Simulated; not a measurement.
# P2Ni2Ca, PBE: a self-consistent calculation at fixed positions

Program: an electronic-structure code (development build), plane waves with its own PAW datasets. The cell is a known structure type with other elements put in, then strained and with its atoms displaced. It was generated, and needn't be a real material.

## Input

Lengths are in Å, energies in eV and positions fractional. Keys for the starting density, mixing and convergence are left out.

```yaml
crystal:
  lattice:
    - [0.046876, 3.702523, -0.039136]
    - [3.87279, 0.046876, 0.023065]
    - [1.929963, 1.925383, -4.932521]
  atoms:
    - { symbol: P, position: [0.341873, 0.346991, 0.288371] }
    - { symbol: P, position: [0.624304, 0.649516, 0.730783] }
    - { symbol: Ni, position: [0.745385, 0.24259, 0.489515] }
    - { symbol: Ni, position: [0.247155, 0.747865, 0.506397] }
    - { symbol: Ca, position: [0.996523, 0.989565, 0.009357] }
kpoints:
  mp_grid: { grid: [5, 5, 4], shift: [0.0, 0.0, 0.5] }
magnetization:
  spin_polarized: false
scf:
  occupations: { method: fermi_dirac }
  lower_state_search: "off"
hamiltonian:
  pseudopotentials: { kind: paw }
  xc: pbe
basis:
  ecutwfc: 420
```

## Result

- Free energy: -15011.4242 eV per cell, -3002.2848 eV per atom (its zero depends on the PAW datasets)
- Energy extrapolated to zero smearing: -15011.3784 eV per cell
- Valence electrons: 56
- k-points at the start of the run: 50
- Spin: not polarised

Electrons near each atom are the smooth valence density's integral over a sphere (radii in Å: P 1.39, Ni 1.38, Ca 1.40). The spheres may overlap, only waves up to 11 Å⁻¹ are summed, and the values aren't ionic charges.

| Atom | Electrons |
|---|---|
| P 1 | 5.28 |
| P 2 | 5.08 |
| Ni 3 | 18.49 |
| Ni 4 | 18.45 |
| Ca 5 | 8.62 |

Long-wave Fourier components of the smooth valence density, as its integral over the cell times exp(-iG·r), in electrons:

| h k l | d, Å | Re | Im |
|---|---|---|---|
| 0 0 1 | 4.923 | -25.6 | -0.80 |
| 0 1 0 | 3.619 | 4.10 | 0.41 |
| 0 1 1 | 3.588 | 0.99 | 0.13 |
| 1 0 1 | 3.489 | 5.00 | -0.32 |
| 1 0 0 | 3.441 | 3.24 | -0.18 |
| 1 1 1 | 2.709 | -17.9 | -1.41 |
| 1 -1 0 | 2.643 | -18.0 | 0.21 |
| 0 1 -1 | 2.519 | 7.67 | 0.76 |
| 0 1 2 | 2.489 | 9.48 | -0.27 |
| 1 0 2 | 2.482 | 3.75 | -0.61 |
| 0 0 2 | 2.462 | 26.8 | 0.34 |
| 1 0 -1 | 2.430 | 5.07 | 0.65 |
| 1 1 2 | 2.380 | 27.9 | 1.74 |
| 1 1 0 | 2.367 | 27.7 | 1.60 |

This state isn't known to be the ground state.
